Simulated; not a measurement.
# Pd4Si4Sr2, a composed functional: a self-consistent calculation at fixed positions

Program: an electronic-structure code (development build), plane waves with its own PAW datasets. The cell is a crystal's, with a point defect. It was generated, and needn't be a real material.

## Input

Lengths are in Å, energies in eV and positions fractional. Keys for the starting density, mixing and convergence are left out.

```yaml
crystal:
  lattice:
    - [-2.159428, 6.592089, 4.974834]
    - [4.403885, -0.024037, 0.068578]
    - [2.111354, 2.128265, -4.905349]
  atoms:
    - { symbol: Pd, position: [0.185147, 0.379925, 0.436576] }
    - { symbol: Si, position: [0.681508, 0.360941, 0.929622] }
    - { symbol: Si, position: [0.311454, 0.643573, 0.059897] }
    - { symbol: Si, position: [0.822293, 0.62364, 0.569492] }
    - { symbol: Sr, position: [0.997051, 0.99716, 0.011715] }
    - { symbol: Sr, position: [0.500248, 0.992832, 0.502264] }
    - { symbol: Pd, position: [0.372607, 0.256618, 0.861334] }
    - { symbol: Si, position: [0.869568, 0.25506, 0.360129] }
    - { symbol: Pd, position: [0.124591, 0.749021, 0.618634] }
    - { symbol: Pd, position: [0.626666, 0.760237, 0.119546] }
kpoints:
  mp_grid: { grid: [3, 5, 4], shift: [0.5, 0.0, 0.5] }
magnetization:
  spin_polarized: false
scf:
  occupations: { method: cold, width: 0.0287 }
  lower_state_search: "off"
hamiltonian:
  pseudopotentials: { kind: paw }
  xc: { exchange: { slater: 0.37, pbe: 0.63 }, correlation: pbe }
basis:
  ecutwfc: 420
```

## Result

- Free energy: -37095.2804 eV per cell, -3709.5280 eV per atom (its zero depends on the PAW datasets)
- Energy extrapolated to zero smearing: -37095.2803 eV per cell
- Valence electrons: 108
- k-points at the start of the run: 30
- Spin: not polarised

Electrons near each atom are the smooth valence density's integral over a sphere (radii in Å: Pd 1.40, Si 1.40, Sr 1.40). The spheres may overlap, only waves up to 11 Å⁻¹ are summed, and the values aren't ionic charges.

| Atom | Electrons |
|---|---|
| Pd 1 | 17.57 |
| Si 2 | 3.47 |
| Si 3 | 3.35 |
| Si 4 | 3.41 |
| Sr 5 | 8.08 |
| Sr 6 | 8.08 |
| Pd 7 | 17.43 |
| Si 8 | 3.30 |
| Pd 9 | 17.47 |
| Pd 10 | 17.40 |

Long-wave Fourier components of the smooth valence density, as its integral over the cell times exp(-iG·r), in electrons:

| h k l | d, Å | Re | Im |
|---|---|---|---|
| 1 0 0 | 8.029 | -3.81 | -21.9 |
| 0 0 1 | 5.225 | -3.59 | 4.57 |
| 1 0 -1 | 4.955 | -33.9 | 15.9 |
| 0 1 0 | 4.071 | -1.54 | 4.26 |
| 2 0 0 | 4.015 | -1.85 | -20.6 |
| 1 -1 -1 | 3.977 | -1.67 | 3.42 |
| 1 0 1 | 3.967 | -1.38 | 19.9 |
| 1 -1 0 | 3.887 | 11.8 | 4.01 |
| 0 1 1 | 3.812 | 14.6 | 1.51 |
| 2 0 -1 | 3.631 | 19.0 | 12.6 |
| 1 1 0 | 3.419 | -18.8 | 13.6 |
| 2 -1 -1 | 3.358 | -18.2 | 12.1 |
| 2 -1 0 | 3.115 | -12.0 | -0.93 |
| 1 1 1 | 3.080 | -12.0 | -1.07 |

This state isn't known to be the ground state.
